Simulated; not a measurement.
# AsN2Br2PbPd2Y, r2SCAN: a self-consistent calculation at fixed positions

Program: an electronic-structure code (development build), plane waves with its own PAW datasets. The cell is a stack of two films. It was generated, and needn't be a real material.

## Input

Lengths are in Å, energies in eV and positions fractional. Keys for the starting density, mixing and convergence are left out.

```yaml
crystal:
  lattice:
    - [5.542568, 0.01417, -0.025913]
    - [0.011677, 4.338739, -0.044109]
    - [-0.04683, -0.096729, 10.055149]
  atoms:
    - { symbol: As, position: [0.814845, 0.421455, 0.335492] }
    - { symbol: "N", position: [0.5403, 0.38206, 0.468059] }
    - { symbol: "N", position: [0.031007, 0.374356, 0.164951] }
    - { symbol: Br, position: [0.004664, 0.88895, 0.462457] }
    - { symbol: Br, position: [0.535362, 0.845294, 0.161738] }
    - { symbol: Pb, position: [0.166278, 0.498339, 0.707504] }
    - { symbol: Pd, position: [0.657068, 0.474402, 0.880123], spin: 1.0 }
    - { symbol: Pd, position: [0.194259, 0.051393, 0.871876], spin: 1.0 }
    - { symbol: "Y", position: [0.654224, 0.991734, 0.700225] }
kpoints:
  mp_grid: { grid: [3, 4, 2], shift: [0.5, 0.0, 0.0] }
magnetization:
  spin_polarized: true
scf:
  occupations: { method: fermi_dirac, width: 0.0767 }
hamiltonian:
  pseudopotentials: { kind: paw }
  xc: r2scan
basis:
  ecutwfc: 500
```

## Result

- Free energy: -40965.6176 eV per cell, -4551.7353 eV per atom (its zero depends on the PAW datasets)
- Energy extrapolated to zero smearing: -40965.5732 eV per cell
- Valence electrons: 100
- k-points at the start of the run: 14
- Spin: collinear
- Total spin moment of the cell: about -3.3 μB

Electrons near each atom are the smooth valence density's integral over a sphere (radii in Å: As 1.40, N 1.02, Br 1.40, Pb 1.40, Pd 1.40, Y 1.40). The spheres may overlap, only waves up to 11 Å⁻¹ are summed, and the values aren't ionic charges. The spin moments are the program's own, from other spheres that don't overlap.

| Atom | Electrons | Spin moment, μB |
|---|---|---|
| As 1 | 13.80 | 0.05 |
| N 2 | 4.41 | -0.93 |
| N 3 | 4.23 | -1.77 |
| Br 4 | 6.07 | -0.04 |
| Br 5 | 5.93 | -0.12 |
| Pb 6 | 12.04 | 0.00 |
| Pd 7 | 17.10 | 0.00 |
| Pd 8 | 17.15 | 0.01 |
| Y 9 | 8.69 | 0.01 |

Long-wave Fourier components of the smooth valence density, as its integral over the cell times exp(-iG·r), in electrons:

| h k l | d, Å | Re | Im |
|---|---|---|---|
| 0 0 1 | 10.053 | 5.57 | 21.9 |
| 1 0 0 | 5.542 | 2.72 | 8.53 |
| 0 0 2 | 5.027 | -17.4 | 27.1 |
| 1 0 -1 | 4.873 | -20.8 | -1.86 |
| 1 0 1 | 4.835 | 8.36 | -11.5 |
| 0 1 0 | 4.338 | -13.8 | -11.3 |
| 0 1 -1 | 4.012 | 3.85 | -7.67 |
| 0 1 1 | 3.955 | 5.01 | 4.72 |
| 1 0 -2 | 3.741 | 4.98 | -1.66 |
| 1 0 2 | 3.706 | -12.4 | 0.88 |
| 1 1 0 | 3.425 | 2.63 | -21.4 |
| 1 -1 0 | 3.408 | -1.01 | -15.1 |
| 0 0 3 | 3.351 | -9.29 | 3.21 |
| 0 1 -2 | 3.317 | -5.05 | 9.04 |

This state isn't known to be the ground state.
